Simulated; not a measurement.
# Y2Ru4Si4, PBE: a self-consistent calculation at fixed positions

Program: an electronic-structure code (development build), plane waves with its own PAW datasets. The cell is disordered. It was generated, and needn't be a real material.

## Input

Lengths are in Å, energies in eV and positions fractional. Keys for the starting density, mixing and convergence are left out.

```yaml
crystal:
  lattice:
    - [5.939892, 0.832705, -0.802538]
    - [0.170976, 5.242685, 0.466564]
    - [-0.047365, 0.197159, 5.596893]
  atoms:
    - { symbol: "Y", position: [0.408871, 0.518519, 0.776703] }
    - { symbol: "Y", position: [0.650032, 0.939534, 0.025664] }
    - { symbol: Ru, position: [0.088646, 0.096655, 0.676468] }
    - { symbol: Ru, position: [0.566344, 0.002083, 0.506774] }
    - { symbol: Ru, position: [0.623845, 0.475771, 0.348015] }
    - { symbol: Ru, position: [0.877598, 0.384794, 0.009087] }
    - { symbol: Si, position: [0.995007, 0.557144, 0.513053] }
    - { symbol: Si, position: [0.20096, 0.837925, 0.367939] }
    - { symbol: Si, position: [0.271264, 0.208612, 0.172047] }
    - { symbol: Si, position: [0.082626, 0.746385, 0.000594] }
kpoints:
  mp_grid: { grid: [3, 4, 4], shift: [0.5, 0.0, 0.0] }
magnetization:
  spin_polarized: false
scf:
  occupations: { method: fermi_dirac }
  lower_state_search: "off"
hamiltonian:
  pseudopotentials: { kind: paw }
  xc: pbe
basis:
  ecutwfc: 420
```

## Result

- Free energy: -33754.0327 eV per cell, -3375.4033 eV per atom (its zero depends on the PAW datasets)
- Energy extrapolated to zero smearing: -33753.8900 eV per cell
- Valence electrons: 102
- k-points at the start of the run: 26
- Spin: not polarised

Electrons near each atom are the smooth valence density's integral over a sphere (radii in Å: Y 1.40, Ru 1.40, Si 1.40). The spheres may overlap, only waves up to 11 Å⁻¹ are summed, and the values aren't ionic charges.

| Atom | Electrons |
|---|---|
| Y 1 | 9.18 |
| Y 2 | 9.13 |
| Ru 3 | 15.11 |
| Ru 4 | 15.12 |
| Ru 5 | 15.10 |
| Ru 6 | 15.20 |
| Si 7 | 3.57 |
| Si 8 | 4.06 |
| Si 9 | 3.65 |
| Si 10 | 3.76 |

Long-wave Fourier components of the smooth valence density, as its integral over the cell times exp(-iG·r), in electrons:

| h k l | d, Å | Re | Im |
|---|---|---|---|
| 1 0 0 | 5.901 | -7.47 | 13.1 |
| 0 0 1 | 5.487 | -4.71 | 3.68 |
| 0 1 0 | 5.144 | 0.12 | -11.4 |
| 1 0 -1 | 4.380 | -0.26 | -4.19 |
| 1 1 0 | 4.269 | 2.06 | -16.8 |
| 0 1 1 | 4.065 | -8.57 | 8.49 |
| 1 0 1 | 3.734 | 27.6 | 15.0 |
| 1 -1 0 | 3.577 | -2.20 | 1.73 |
| 0 1 -1 | 3.503 | -14.4 | -11.3 |
| 1 1 1 | 3.383 | -1.41 | 0.11 |
| 1 1 -1 | 3.357 | -2.02 | -5.05 |
| 1 -1 -1 | 3.313 | 3.60 | -2.65 |
| 2 0 0 | 2.950 | 11.2 | -16.9 |
| 2 0 -1 | 2.790 | -4.45 | 13.2 |

This state isn't known to be the ground state.
